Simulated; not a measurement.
# Sn4Cr4Dy2, PBEsol: a self-consistent calculation at fixed positions

Program: an electronic-structure code (development build), plane waves with its own PAW datasets. The cell is disordered. It was generated, and needn't be a real material.

## Input

Lengths are in Å, energies in eV and positions fractional. Keys for the starting density, mixing and convergence are left out.

```yaml
crystal:
  lattice:
    - [5.68553, 0.156798, 0.145256]
    - [-0.358461, 5.448311, 1.16281]
    - [0.899165, 0.227358, 6.655547]
  atoms:
    - { symbol: Sn, position: [0.147394, 0.446277, 0.502633] }
    - { symbol: Sn, position: [0.565331, 0.674591, 0.962416] }
    - { symbol: Cr, position: [0.485216, 0.075222, 0.702968] }
    - { symbol: Cr, position: [0.757329, 0.676359, 0.581203] }
    - { symbol: Dy, position: [0.075108, 0.862252, 0.120313] }
    - { symbol: Dy, position: [0.747292, 0.345847, 0.299761] }
    - { symbol: Sn, position: [0.803318, 0.237166, 0.888876] }
    - { symbol: Sn, position: [0.142217, 0.972038, 0.515377] }
    - { symbol: Cr, position: [0.524949, 0.870668, 0.283103] }
    - { symbol: Cr, position: [0.245097, 0.370731, 0.896251] }
  symmetry: { detect: false, time_reversal: true }
kpoints:
  mp_grid: { grid: [3, 4, 3], shift: [0.0, 0.5, 0.0] }
magnetization:
  spin_polarized: true
scf:
  occupations: { method: cold, width: 0.0299 }
  lower_state_search: "off"
hamiltonian:
  pseudopotentials: { kind: paw }
  xc: pbesol
basis:
  ecutwfc: 420
```

## Result

- Free energy: -58183.7550 eV per cell, -5818.3755 eV per atom (its zero depends on the PAW datasets)
- Energy extrapolated to zero smearing: -58183.7562 eV per cell
- Valence electrons: 152
- k-points at the start of the run: 18
- Spin: collinear
- Total spin moment of the cell: about 0.2 μB

Electrons near each atom are the smooth valence density's integral over a sphere (radii in Å: Sn 1.40, Cr 1.40, Dy 1.40). The spheres may overlap, only waves up to 11 Å⁻¹ are summed, and the values aren't ionic charges. The spin moments are the program's own, from other spheres that don't overlap.

| Atom | Electrons | Spin moment, μB |
|---|---|---|
| Sn 1 | 12.55 | -0.01 |
| Sn 2 | 12.64 | 0.02 |
| Cr 3 | 13.33 | -2.69 |
| Cr 4 | 13.33 | 2.73 |
| Dy 5 | 17.96 | -4.68 |
| Dy 6 | 18.00 | 4.65 |
| Sn 7 | 12.53 | 0.00 |
| Sn 8 | 12.59 | 0.01 |
| Cr 9 | 13.29 | -2.88 |
| Cr 10 | 13.21 | 3.05 |

Long-wave Fourier components of the smooth valence density, as its integral over the cell times exp(-iG·r), in electrons:

| h k l | d, Å | Re | Im |
|---|---|---|---|
| 0 0 1 | 6.441 | -3.04 | -3.32 |
| 1 0 0 | 5.602 | -1.08 | 7.34 |
| 0 1 0 | 5.418 | 2.98 | 1.32 |
| 0 1 1 | 4.742 | 13.2 | -3.84 |
| 1 0 1 | 4.641 | 3.51 | -8.66 |
| 1 -1 0 | 4.042 | -6.49 | -6.42 |
| 1 0 -1 | 3.907 | -11.1 | 6.58 |
| 1 1 0 | 3.762 | -1.52 | -15.4 |
| 1 1 1 | 3.739 | 9.57 | -19.0 |
| 0 1 -1 | 3.730 | -13.2 | 2.61 |
| 1 -1 -1 | 3.510 | 14.9 | -0.83 |
| 1 -1 1 | 3.343 | -2.02 | 21.2 |
| 0 0 2 | 3.220 | 6.96 | 4.74 |
| 0 1 2 | 3.115 | 16.1 | -6.86 |

This state isn't known to be the ground state. An open f shell has many self-consistent states, and a run often ends in a higher one.
